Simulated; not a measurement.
# Au3, PBE: a self-consistent calculation at fixed positions

Program: an electronic-structure code (development build), plane waves with its own PAW datasets. The cell is a known structure type with other elements put in, then strained and with its atoms displaced. It was generated, and needn't be a real material.

## Input

Lengths are in Å, energies in eV and positions fractional. Keys for the starting density, mixing and convergence are left out.

```yaml
crystal:
  lattice:
    - [0.027568, 2.999049, 2.824942]
    - [2.762239, -0.006643, 2.859154]
    - [2.738349, 3.00937, 0.017247]
  atoms:
    - { symbol: Au, position: [0.240068, 0.270188, 0.239093] }
    - { symbol: Au, position: [0.732032, 0.771083, 0.778384] }
    - { symbol: Au, position: [0.003146, 0.971939, 0.018347] }
kpoints:
  mp_grid: { grid: [6, 5, 6], shift: [0.0, 0.5, 0.5] }
magnetization:
  spin_polarized: false
scf:
  occupations: { method: cold, width: 0.0128 }
  lower_state_search: "off"
hamiltonian:
  pseudopotentials: { kind: paw }
  xc: pbe
basis:
  ecutwfc: 420
```

## Result

- Free energy: -39443.6644 eV per cell, -13147.8881 eV per atom (its zero depends on the PAW datasets)
- Energy extrapolated to zero smearing: -39443.6644 eV per cell
- Valence electrons: 57
- k-points at the start of the run: 90
- Spin: not polarised

Electrons near each atom are the smooth valence density's integral over a sphere (radii in Å: Au 1.40). The spheres may overlap, only waves up to 11 Å⁻¹ are summed, and the values aren't ionic charges.

| Atom | Electrons |
|---|---|
| Au 1 | 18.44 |
| Au 2 | 18.44 |
| Au 3 | 18.85 |

Long-wave Fourier components of the smooth valence density, as its integral over the cell times exp(-iG·r), in electrons:

| h k l | d, Å | Re | Im |
|---|---|---|---|
| 0 1 0 | 3.320 | 12.5 | 2.21 |
| 1 1 1 | 3.311 | 10.1 | 0.77 |
| 0 0 1 | 3.280 | 15.6 | -1.61 |
| 1 0 0 | 3.265 | 11.9 | -0.30 |
| 1 0 1 | 3.007 | -11.7 | -2.35 |
| 1 1 0 | 2.833 | -11.2 | 2.67 |
| 0 1 1 | 2.736 | -10.2 | 4.57 |
| 0 1 -1 | 2.068 | 21.9 | 1.04 |
| 2 1 1 | 2.056 | 22.2 | 0.02 |
| 1 1 2 | 2.025 | 21.1 | -2.66 |
| 1 -1 0 | 2.022 | 21.1 | 1.70 |
| 1 2 1 | 1.986 | 20.3 | -1.62 |
| 1 0 -1 | 1.950 | 20.0 | 2.55 |
| 1 -1 1 | 1.792 | 6.53 | -1.61 |

This state isn't known to be the ground state.
